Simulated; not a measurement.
# Tm6Al2C6, a composed functional: a self-consistent calculation at fixed positions

Program: an electronic-structure code (development build), plane waves with its own PAW datasets. The cell is a known structure type with other elements put in, then strained and with its atoms displaced. It was generated, and needn't be a real material.

## Input

Lengths are in Å, energies in eV and positions fractional. Keys for the starting density, mixing and convergence are left out.

```yaml
crystal:
  lattice:
    - [6.707305, 0.024725, 0.02151]
    - [0.012545, 3.424325, 0.030234]
    - [0.030489, 0.084463, 9.577577]
  atoms:
    - { symbol: Tm, position: [0.480074, 0.508615, 0.212785] }
    - { symbol: Tm, position: [0.013985, 0.502976, 0.204178] }
    - { symbol: Tm, position: [0.989941, 0.493684, 0.801691] }
    - { symbol: Tm, position: [0.489669, 0.478507, 0.799068] }
    - { symbol: Tm, position: [0.250651, 0.00887, 0.458137] }
    - { symbol: Tm, position: [0.754102, 0.984306, 0.536667] }
    - { symbol: Al, position: [0.269787, 0.99224, 0.00027] }
    - { symbol: Al, position: [0.734018, 0.012377, 0.996898] }
    - { symbol: C, position: [0.478842, 0.509402, 0.557] }
    - { symbol: C, position: [0.003622, 0.491457, 0.562535] }
    - { symbol: C, position: [0.000611, 0.511531, 0.43439] }
    - { symbol: C, position: [0.507573, 0.53035, 0.428721] }
    - { symbol: C, position: [0.241506, 0.968372, 0.213856] }
    - { symbol: C, position: [0.761405, 0.000718, 0.785769] }
kpoints:
  mp_grid: { grid: [3, 5, 2], shift: [0.5, 0.0, 0.5] }
magnetization:
  spin_polarized: false
scf:
  occupations: { method: fermi_dirac }
  lower_state_search: "off"
hamiltonian:
  pseudopotentials: { kind: paw }
  xc: { exchange: { b88: 0.22, pbe: 0.78 }, correlation: pbe }
basis:
  ecutwfc: 420
```

## Result

- Free energy: -80095.4858 eV per cell, -5721.1061 eV per atom (its zero depends on the PAW datasets)
- Energy extrapolated to zero smearing: -80094.4943 eV per cell
- Valence electrons: 168
- k-points at the start of the run: 15
- Spin: not polarised

Electrons near each atom are the smooth valence density's integral over a sphere (radii in Å: Tm 1.40, Al 1.40, C 1.06). The spheres may overlap, only waves up to 11 Å⁻¹ are summed, and the values aren't ionic charges.

| Atom | Electrons |
|---|---|
| Tm 1 | 21.30 |
| Tm 2 | 21.19 |
| Tm 3 | 21.13 |
| Tm 4 | 21.04 |
| Tm 5 | 21.18 |
| Tm 6 | 21.08 |
| Al 7 | 2.28 |
| Al 8 | 2.24 |
| C 9 | 4.46 |
| C 10 | 4.52 |
| C 11 | 4.55 |
| C 12 | 4.55 |
| C 13 | 3.93 |
| C 14 | 3.82 |

Long-wave Fourier components of the smooth valence density, as its integral over the cell times exp(-iG·r), in electrons:

| h k l | d, Å | Re | Im |
|---|---|---|---|
| 0 0 1 | 9.576 | -24.7 | -1.72 |
| 1 0 0 | 6.707 | 0.53 | -4.92 |
| 1 0 1 | 5.510 | -20.1 | -0.31 |
| 1 0 -1 | 5.478 | 21.3 | -1.41 |
| 0 0 2 | 4.788 | -24.5 | 5.30 |
| 1 0 2 | 3.909 | 13.1 | 1.89 |
| 1 0 -2 | 3.885 | -11.1 | 5.41 |
| 0 1 0 | 3.424 | -37.4 | 0.28 |
| 2 0 0 | 3.353 | 36.2 | 6.98 |
| 0 1 1 | 3.242 | -34.2 | -1.41 |
| 0 1 -1 | 3.206 | -42.3 | -2.25 |
| 0 0 3 | 3.192 | -78.8 | 2.68 |
| 2 0 1 | 3.171 | 34.1 | 0.45 |
| 2 0 -1 | 3.159 | 41.9 | 0.04 |

This state isn't known to be the ground state.
